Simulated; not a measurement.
# Te2Dy6Fe, PBE: a self-consistent calculation at fixed positions

Program: an electronic-structure code (development build), plane waves with its own PAW datasets. The cell is strained, with displaced atoms. It was generated, and needn't be a real material.

## Input

Lengths are in Å, energies in eV and positions fractional. Keys for the starting density, mixing and convergence are left out.

```yaml
crystal:
  lattice:
    - [8.486206, -0.126776, 0.039543]
    - [-4.352894, 7.365144, -0.050855]
    - [0.019256, -0.017478, 4.11852]
  atoms:
    - { symbol: Te, position: [0.352689, 0.673574, 0.008099] }
    - { symbol: Te, position: [0.704822, 0.375415, 0.011727] }
    - { symbol: Dy, position: [0.609979, 0.990181, 0.487052] }
    - { symbol: Dy, position: [0.415132, 0.406618, 0.502526] }
    - { symbol: Dy, position: [0.990616, 0.602274, 0.464696] }
    - { symbol: Fe, position: [0.993707, 0.007606, 0.517263] }
    - { symbol: Dy, position: [0.216603, 0.978429, 0.991544] }
    - { symbol: Dy, position: [0.763245, 0.760237, 0.970455] }
    - { symbol: Dy, position: [0.999132, 0.243763, 0.036368] }
kpoints:
  mp_grid: { grid: [3, 3, 5], shift: [0.0, 0.5, 0.0] }
magnetization:
  spin_polarized: false
scf:
  occupations: { method: fermi_dirac }
  lower_state_search: "off"
hamiltonian:
  pseudopotentials: { kind: paw }
  xc: pbe
basis:
  ecutwfc: 420
```

## Result

- Free energy: -82056.7150 eV per cell, -9117.4128 eV per atom (its zero depends on the PAW datasets)
- Energy extrapolated to zero smearing: -82054.4423 eV per cell
- Valence electrons: 168
- k-points at the start of the run: 23
- Spin: not polarised

Electrons near each atom are the smooth valence density's integral over a sphere (radii in Å: Te 1.40, Dy 1.40, Fe 1.40). The spheres may overlap, only waves up to 11 Å⁻¹ are summed, and the values aren't ionic charges.

| Atom | Electrons |
|---|---|
| Te 1 | 14.22 |
| Te 2 | 14.26 |
| Dy 3 | 17.88 |
| Dy 4 | 17.87 |
| Dy 5 | 17.95 |
| Fe 6 | 15.53 |
| Dy 7 | 17.93 |
| Dy 8 | 18.00 |
| Dy 9 | 17.93 |

Long-wave Fourier components of the smooth valence density, as the integral over the cell of the density times exp(-iG·r), in electrons:

| h k l | d, Å | Re | Im |
|---|---|---|---|
| 1 -1 0 | 7.432 | 13.2 | 1.09 |
| 0 1 0 | 7.299 | 6.60 | 6.32 |
| 1 0 0 | 7.241 | 14.4 | 6.81 |
| 1 -2 0 | 4.277 | 1.71 | 10.7 |
| 2 -1 0 | 4.242 | 1.12 | -9.90 |
| 1 1 0 | 4.168 | 7.72 | -4.08 |
| 0 0 1 | 4.118 | 9.98 | -4.22 |
| 2 -2 0 | 3.716 | 2.98 | -0.51 |
| 0 2 0 | 3.650 | 15.5 | 6.58 |
| 1 -1 1 | 3.621 | 2.35 | 6.68 |
| 2 0 0 | 3.621 | 11.2 | 2.55 |
| 0 1 -1 | 3.600 | 2.92 | -0.88 |
| 1 0 1 | 3.586 | 4.66 | -4.59 |
| 1 -1 -1 | 3.584 | -2.57 | -9.39 |

This state isn't known to be the ground state. Spin polarisation was switched off, and a magnetic state may lie much lower.
